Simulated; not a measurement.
# Br, PBE: a self-consistent calculation at fixed positions

Program: an electronic-structure code (development build), plane waves with its own PAW datasets. The system is an isolated atom, molecule or cluster in a periodic box.

## Input

Lengths are in Å, energies in eV and positions fractional. Keys for the starting density, mixing and convergence are left out.

```yaml
crystal:
  lattice:
    - [8.786498, 0.0, 0.0]
    - [0.0, 7.918716, 0.0]
    - [0.0, 0.0, 9.235827]
  atoms:
    - { symbol: Br, position: [0.832053, 0.453536, 0.642983] }
kpoints:
  mp_grid: { grid: [1, 1, 1], shift: [0.0, 0.0, 0.0] }
magnetization:
  spin_polarized: false
scf:
  occupations: { method: fermi_dirac }
  lower_state_search: "off"
hamiltonian:
  pseudopotentials: { kind: paw }
  xc: pbe
basis:
  ecutwfc: 420
```

## Result

- Free energy: -2781.8223 eV per cell, -2781.8223 eV per atom (its zero depends on the PAW datasets)
- Energy extrapolated to zero smearing: -2781.6871 eV per cell
- Valence electrons: 7
- k-points at the start of the run: 1
- Spin: not polarised

Electrons near each atom are the smooth valence density's integral over a sphere (radii in Å: Br 1.40). The spheres may overlap, only waves up to 11 Å⁻¹ are summed, and the values aren't ionic charges.

| Atom | Electrons |
|---|---|
| Br 1 | 5.71 |

Long-wave Fourier components of the smooth valence density, as its integral over the cell times exp(-iG·r), in electrons:

| h k l | d, Å | Re | Im |
|---|---|---|---|
| 0 0 1 | 9.236 | -3.94 | 4.95 |
| 1 0 0 | 8.787 | 3.09 | 5.45 |
| 0 1 0 | 7.919 | -5.85 | -1.76 |
| 1 0 1 | 6.366 | -5.61 | -0.89 |
| 1 0 -1 | 6.366 | 2.12 | -5.27 |
| 0 1 1 | 6.012 | 4.55 | -3.15 |
| 0 1 -1 | 6.012 | 2.06 | 5.14 |
| 1 1 0 | 5.882 | -1.22 | -5.34 |
| 1 -1 0 | 5.882 | -3.96 | -3.79 |
| 1 1 1 | 4.962 | 4.48 | 2.16 |
| 1 1 -1 | 4.962 | -3.10 | 3.88 |
| 1 -1 1 | 4.962 | 4.92 | -0.67 |
| 1 -1 -1 | 4.962 | -0.45 | 4.95 |
| 0 0 2 | 4.618 | -1.06 | -4.60 |

This state isn't known to be the ground state.
